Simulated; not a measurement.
# Ir2Li2Sn8, r2SCAN: a self-consistent calculation at fixed positions

Program: an electronic-structure code (development build), plane waves with its own PAW datasets. The cell matches entry 1529009 of the Crystallography Open Database, at 0.974 times its volume per atom.

## Input

Lengths are in Å, energies in eV and positions fractional. Keys for the starting density, mixing and convergence are left out.

```yaml
crystal:
  lattice:
    - [-3.24955284, 3.24955284, 5.59385824]
    - [3.24955284, -3.24955284, 5.59385824]
    - [3.24955284, 3.24955284, -5.59385824]
  atoms:
    - { symbol: Ir, position: [0.25, 0.25, 0.0] }
    - { symbol: Ir, position: [0.75, 0.75, 0.0] }
    - { symbol: Li, position: [0.0, 0.0, 0.0] }
    - { symbol: Li, position: [0.5, 0.5, 0.0] }
    - { symbol: Sn, position: [0.7095, 0.5245, 0.5] }
    - { symbol: Sn, position: [0.5245, 0.0245, 0.815] }
    - { symbol: Sn, position: [0.0245, 0.2095, 0.5] }
    - { symbol: Sn, position: [0.2095, 0.7095, 0.185] }
    - { symbol: Sn, position: [0.7905, 0.2905, 0.815] }
    - { symbol: Sn, position: [0.9755, 0.7905, 0.5] }
    - { symbol: Sn, position: [0.4755, 0.9755, 0.185] }
    - { symbol: Sn, position: [0.2905, 0.4755, 0.5] }
kpoints:
  mp_grid: { grid: [3, 3, 4], shift: [0.0, 0.0, 0.0] }
magnetization:
  spin_polarized: false
scf:
  occupations: { method: fermi_dirac }
  lower_state_search: "off"
hamiltonian:
  pseudopotentials: { kind: paw }
  xc: r2scan
basis:
  ecutwfc: 500
```

## Result

- Free energy: -72620.1295 eV per cell, -6051.6775 eV per atom (its zero depends on the PAW datasets)
- Energy extrapolated to zero smearing: -72620.0973 eV per cell
- Valence electrons: 152
- k-points at the start of the run: 14
- Spin: not polarised

Electrons near each atom are the smooth valence density's integral over a sphere (radii in Å: Ir 1.40, Li 1.40, Sn 1.40). The spheres may overlap, only waves up to 11 Å⁻¹ are summed, and the values aren't ionic charges.

| Atom | Electrons |
|---|---|
| Ir 1 | 16.10 |
| Ir 2 | 16.10 |
| Li 3 | 2.94 |
| Li 4 | 2.94 |
| Sn 5 | 12.34 |
| Sn 6 | 12.34 |
| Sn 7 | 12.34 |
| Sn 8 | 12.34 |
| Sn 9 | 12.34 |
| Sn 10 | 12.34 |
| Sn 11 | 12.34 |
| Sn 12 | 12.34 |

Long-wave Fourier components of the smooth valence density, as its integral over the cell times exp(-iG·r), in electrons:

| h k l | d, Å | Re | Im |
|---|---|---|---|
| 1 1 -1 | 5.594 | -33.4 | 0.00 |
| 0 0 1 | 4.596 | 5.54 | 0.00 |
| 1 -1 0 | 4.596 | 5.53 | 0.00 |
| 0 2 -1 | 3.551 | -16.8 | 0.00 |
| 1 1 0 | 3.551 | -16.8 | 0.00 |
| 1 1 -2 | 3.551 | -16.8 | 0.00 |
| 2 0 -1 | 3.551 | -16.8 | 0.00 |
| 1 -1 1 | 3.250 | -2.02 | 0.00 |
| 1 -1 -1 | 3.250 | -2.02 | 0.00 |
| 0 1 1 | 2.813 | 31.7 | 0.00 |
| 0 1 -2 | 2.813 | -31.7 | 0.00 |
| 1 0 1 | 2.813 | -31.7 | 0.00 |
| 1 0 -2 | 2.813 | 31.7 | 0.00 |
| 1 -2 0 | 2.813 | -31.7 | 0.00 |

This state isn't known to be the ground state.
